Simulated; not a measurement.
# S2YbNa, LDA with spin-orbit coupling: a self-consistent calculation at fixed positions

Program: an electronic-structure code (development build), plane waves with its own PAW datasets. The cell is strained, with displaced atoms. It was generated, and needn't be a real material.

## Input

Lengths are in Å, energies in eV and positions fractional. Keys for the starting density, mixing and convergence are left out.

```yaml
crystal:
  lattice:
    - [3.942644, -0.039921, 0.014635]
    - [-2.005895, 3.428938, 0.026202]
    - [-1.957893, 1.22228, 6.735853]
  atoms:
    - { symbol: S, position: [0.274724, 0.792164, 0.791709] }
    - { symbol: S, position: [0.724771, 0.274073, 0.208193] }
    - { symbol: Yb, position: [0.961395, 0.062417, 0.991909], spin: 1, spin_axis: [-0.27497, 0.17166, 0.946] }
    - { symbol: Na, position: [0.450107, 0.590053, 0.486401] }
kpoints:
  mp_grid: { grid: [5, 5, 3], shift: [0.0, 0.0, 0.5] }
magnetization:
  noncollinear: true
  spin_orbit: true
scf:
  occupations: { method: fermi_dirac }
hamiltonian:
  pseudopotentials: { kind: paw_fr }
  xc: lda
basis:
  ecutwfc: 420
```

## Result

- Free energy: -16788.1212 eV per cell, -4197.0303 eV per atom (its zero depends on the PAW datasets)
- Energy extrapolated to zero smearing: -16788.0197 eV per cell
- Valence electrons: 45
- k-points at the start of the run: 75
- Spin: spinor wavefunctions
- Total spin moment of the cell: about (0.0, 0.0, 0.0) μB

Electrons near each atom are the smooth valence density's integral over a sphere (radii in Å: S 1.32, Yb 1.40, Na 1.40). The spheres may overlap, only waves up to 11 Å⁻¹ are summed, and the values aren't ionic charges. The spin moments are the program's own, under a smooth weight round each atom that overlaps its neighbours', so an atom can show some of a neighbour's spin and they needn't add up to the total.

| Atom | Electrons | Spin moment (x, y, z), μB |
|---|---|---|
| S 1 | 5.39 | 0.00, 0.00, 0.00 |
| S 2 | 5.36 | 0.00, 0.00, 0.00 |
| Yb 3 | 22.12 | 0.01, 0.00, 0.00 |
| Na 4 | 8.25 | 0.00, 0.00, 0.00 |

Long-wave Fourier components of the smooth valence density, as its integral over the cell times exp(-iG·r), in electrons:

| h k l | d, Å | Re | Im |
|---|---|---|---|
| 0 0 1 | 6.731 | 16.2 | 0.40 |
| 1 -1 -1 | 3.396 | 8.66 | 4.46 |
| 0 0 2 | 3.365 | 18.6 | 2.96 |
| 0 1 0 | 3.350 | 10.6 | -2.99 |
| 1 0 0 | 3.345 | 9.23 | 2.03 |
| 1 -1 0 | 3.255 | 12.2 | 14.2 |
| 0 1 1 | 3.248 | 16.5 | -7.72 |
| 1 0 -1 | 3.192 | 17.4 | 4.78 |
| 1 -1 -2 | 2.849 | 22.9 | 13.2 |
| 1 0 1 | 2.832 | 25.4 | 7.07 |
| 0 1 -1 | 2.799 | 23.7 | -11.6 |
| 0 1 2 | 2.630 | 6.37 | -1.43 |
| 1 -1 1 | 2.616 | 6.59 | 4.05 |
| 1 0 -2 | 2.572 | 7.07 | 1.21 |

This state isn't known to be the ground state.
